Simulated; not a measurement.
# Pd10Sr2, PBE: a self-consistent calculation at fixed positions

Program: an electronic-structure code (development build), plane waves with its own PAW datasets. The cell is strained, with displaced atoms. It was generated, and needn't be a real material.

## Input

Lengths are in Å, energies in eV and positions fractional. Keys for the starting density, mixing and convergence are left out.

```yaml
crystal:
  lattice:
    - [2.570022, 4.56918, 0.020694]
    - [-2.770773, 4.704585, 4.344649]
    - [2.953605, -4.77114, 4.527288]
  atoms:
    - { symbol: Pd, position: [0.391836, 0.618209, 0.32584] }
    - { symbol: Pd, position: [0.346337, 0.187301, 0.839712] }
    - { symbol: Pd, position: [0.701858, 0.8158, 0.199461] }
    - { symbol: Pd, position: [0.691843, 0.359486, 0.672929] }
    - { symbol: Pd, position: [0.535623, 0.493849, 0.996745] }
    - { symbol: Pd, position: [0.493102, 0.984652, 0.520236] }
    - { symbol: Pd, position: [0.493447, 0.234263, 0.239059] }
    - { symbol: Pd, position: [0.497896, 0.797892, 0.736035] }
    - { symbol: Pd, position: [0.002547, 0.51305, 0.009205] }
    - { symbol: Pd, position: [0.973458, 0.024666, 0.476978] }
    - { symbol: Sr, position: [0.970563, 0.974778, 0.942169] }
    - { symbol: Sr, position: [0.013452, 0.521705, 0.460076] }
kpoints:
  mp_grid: { grid: [4, 3, 3], shift: [0.0, 0.5, 0.5] }
magnetization:
  spin_polarized: false
scf:
  occupations: { method: fermi_dirac }
  lower_state_search: "off"
hamiltonian:
  pseudopotentials: { kind: paw }
  xc: pbe
basis:
  ecutwfc: 420
```

## Result

- Free energy: -76818.4373 eV per cell, -6401.5364 eV per atom (its zero depends on the PAW datasets)
- Energy extrapolated to zero smearing: -76818.2382 eV per cell
- Valence electrons: 200
- k-points at the start of the run: 19
- Spin: not polarised

Electrons near each atom are the smooth valence density's integral over a sphere (radii in Å: Pd 1.40, Sr 1.40). The spheres may overlap, only waves up to 11 Å⁻¹ are summed, and the values aren't ionic charges.

| Atom | Electrons |
|---|---|
| Pd 1 | 17.40 |
| Pd 2 | 17.41 |
| Pd 3 | 17.42 |
| Pd 4 | 17.28 |
| Pd 5 | 17.42 |
| Pd 6 | 17.58 |
| Pd 7 | 17.38 |
| Pd 8 | 17.55 |
| Pd 9 | 17.46 |
| Pd 10 | 17.41 |
| Sr 11 | 8.09 |
| Sr 12 | 8.18 |

Long-wave Fourier components of the smooth valence density, as its integral over the cell times exp(-iG·r), in electrons:

| h k l | d, Å | Re | Im |
|---|---|---|---|
| 0 0 1 | 6.666 | -1.60 | -1.83 |
| 0 1 0 | 6.387 | -3.37 | -0.21 |
| 0 1 -1 | 4.814 | -46.5 | -11.1 |
| 1 1 -1 | 4.646 | -44.4 | 8.32 |
| 1 0 0 | 4.561 | -45.5 | 11.2 |
| 1 1 0 | 4.528 | -6.88 | 0.21 |
| 1 0 -1 | 4.495 | -0.18 | 0.51 |
| 0 1 1 | 4.433 | -17.4 | 4.76 |
| 1 1 -2 | 3.354 | 12.3 | -7.38 |
| 0 0 2 | 3.333 | 2.88 | 5.36 |
| 1 0 1 | 3.303 | 4.23 | -2.88 |
| 1 2 -1 | 3.294 | 3.18 | 14.5 |
| 1 0 -2 | 3.229 | 15.8 | -8.05 |
| 1 1 1 | 3.224 | 13.6 | 6.49 |

This state isn't known to be the ground state.
